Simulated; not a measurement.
# CrS2Li, a composed functional: a self-consistent calculation at fixed positions

Program: an electronic-structure code (development build), plane waves with its own PAW datasets. The cell is strained, with displaced atoms. It was generated, and needn't be a real material.

## Input

Lengths are in Å, energies in eV and positions fractional. Keys for the starting density, mixing and convergence are left out.

```yaml
crystal:
  lattice:
    - [1.74568, 3.098765, -0.021436]
    - [-1.765659, 3.1103, -0.011384]
    - [-0.01751, -0.033007, 6.185383]
  atoms:
    - { symbol: Cr, position: [0.016587, 0.002875, 0.017728], spin: 3.0 }
    - { symbol: S, position: [0.265512, 0.369614, 0.247541] }
    - { symbol: S, position: [0.680417, 0.618391, 0.781408] }
    - { symbol: Li, position: [0.999548, 0.997609, 0.531184] }
kpoints:
  mp_grid: { grid: [4, 4, 2], shift: [0, 0, 0] }
magnetization:
  spin_polarized: true
scf:
  occupations: { method: fermi_dirac }
hamiltonian:
  pseudopotentials: { kind: paw }
  xc: { preset: r2scan0, exx: 0.266 }
basis:
  ecutwfc: 500
```

## Result

The hybrid ran on the mesh above. Its free energy and density were then corrected to a 6×6×3 mesh, by adding the change that an r2SCAN run showed between the two meshes.

- Free energy: -5402.3726 eV per cell, -1350.5931 eV per atom (its zero depends on the PAW datasets)
- Valence electrons: 29
- k-points at the start of the run: 20
- Spin: collinear
- Total spin moment of the cell: about 3.0 μB

Electrons near each atom are the smooth valence density's integral over a sphere (radii in Å: Cr 1.40, S 1.32, Li 1.40). The spheres may overlap, only waves up to 11 Å⁻¹ are summed, and the values aren't ionic charges. The spin moments are the program's own, from other spheres that don't overlap.

| Atom | Electrons | Spin moment, μB |
|---|---|---|
| Cr 1 | 13.09 | 2.90 |
| S 2 | 5.43 | -0.10 |
| S 3 | 5.44 | -0.09 |
| Li 4 | 2.70 | -0.01 |

Long-wave Fourier components of the smooth valence density, as the integral over the cell of the density times exp(-iG·r), in electrons:

| h k l | d, Å | Re | Im |
|---|---|---|---|
| 0 0 1 | 6.185 | 10.9 | -0.98 |
| 1 1 0 | 3.104 | 8.54 | -1.70 |
| 0 0 2 | 3.092 | 5.51 | -1.82 |
| 0 1 0 | 3.065 | 7.29 | -0.30 |
| 1 0 0 | 3.048 | 9.74 | -1.21 |
| 1 1 -1 | 2.786 | 3.03 | -1.77 |
| 1 1 1 | 2.763 | 10.5 | -1.28 |
| 0 1 -1 | 2.747 | 9.74 | 0.80 |
| 0 1 1 | 2.746 | 3.46 | -0.64 |
| 1 0 -1 | 2.745 | 11.0 | 0.77 |
| 1 0 1 | 2.723 | 2.44 | -1.90 |
| 1 1 -2 | 2.203 | 9.28 | 1.58 |
| 1 0 -2 | 2.182 | 9.64 | 1.81 |
| 1 1 2 | 2.179 | 9.74 | -2.99 |

This state isn't known to be the ground state. The atoms' spin moments are those before the correction to the finer mesh. A hybrid can settle in a wrong state on a partly filled d or f shell, so these values are doubtful.
